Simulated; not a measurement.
# N4Be4Ca2, PBE: a self-consistent calculation at fixed positions

Program: an electronic-structure code (development build), plane waves with its own PAW datasets. The cell is strained, with displaced atoms. It was generated, and needn't be a real material.

## Input

Lengths are in Å, energies in eV and positions fractional. Keys for the starting density, mixing and convergence are left out.

```yaml
crystal:
  lattice:
    - [-2.854825, 2.858912, 3.549663]
    - [2.843953, -2.859994, 3.541748]
    - [2.845758, 2.850927, -3.550537]
  atoms:
    - { symbol: "N", position: [0.325985, 0.823518, 0.175042] }
    - { symbol: "N", position: [0.878083, 0.665463, 0.524579] }
    - { symbol: "N", position: [0.706246, 0.232499, 0.887701] }
    - { symbol: "N", position: [0.187032, 0.379909, 0.525219] }
    - { symbol: Be, position: [0.891999, 0.370071, 0.270874] }
    - { symbol: Be, position: [0.401319, 0.109418, 0.504126] }
    - { symbol: Be, position: [0.135277, 0.704947, 0.763221] }
    - { symbol: Be, position: [0.646394, 0.873442, 0.575894] }
    - { symbol: Ca, position: [0.225795, 0.209847, 0.931223] }
    - { symbol: Ca, position: [0.696533, 0.758037, 0.990998] }
kpoints:
  mp_grid: { grid: [4, 4, 5], shift: [0.0, 0.5, 0.5] }
magnetization:
  spin_polarized: false
scf:
  occupations: { method: fermi_dirac }
  lower_state_search: "off"
hamiltonian:
  pseudopotentials: { kind: paw }
  xc: pbe
basis:
  ecutwfc: 420
```

## Result

- Free energy: -5546.8368 eV per cell, -554.6837 eV per atom (its zero depends on the PAW datasets)
- Energy extrapolated to zero smearing: -5546.8368 eV per cell
- Valence electrons: 48
- k-points at the start of the run: 40
- Spin: not polarised

Electrons near each atom are the smooth valence density's integral over a sphere (radii in Å: N 1.02, Be 1.31, Ca 1.40). The spheres may overlap, only waves up to 11 Å⁻¹ are summed, and the values aren't ionic charges.

| Atom | Electrons |
|---|---|
| N 1 | 4.92 |
| N 2 | 5.19 |
| N 3 | 4.99 |
| N 4 | 4.93 |
| Be 5 | 4.35 |
| Be 6 | 3.28 |
| Be 7 | 4.57 |
| Be 8 | 2.63 |
| Ca 9 | 8.53 |
| Ca 10 | 8.53 |

Long-wave Fourier components of the smooth valence density, as the integral over the cell of the density times exp(-iG·r), in electrons:

| h k l | d, Å | Re | Im |
|---|---|---|---|
| 0 1 -1 | 4.448 | 0.61 | -0.50 |
| 1 0 0 | 4.447 | 0.47 | -0.98 |
| 1 0 -1 | 4.444 | -4.33 | 0.80 |
| 0 1 0 | 4.431 | -0.33 | 0.92 |
| 1 -1 0 | 4.037 | 5.43 | 0.87 |
| 0 0 1 | 4.024 | 8.09 | 4.04 |
| 1 1 -1 | 3.546 | 6.10 | -3.57 |
| 1 -1 1 | 2.855 | 4.59 | 5.14 |
| 1 -1 -1 | 2.845 | 3.27 | -2.39 |
| 2 0 -1 | 2.667 | -14.2 | -2.86 |
| 1 1 -2 | 2.663 | -14.1 | 1.66 |
| 0 2 -1 | 2.661 | -15.1 | 1.50 |
| 1 1 0 | 2.657 | -11.3 | -2.49 |
| 2 -1 0 | 2.405 | 4.09 | -2.61 |

This state isn't known to be the ground state.
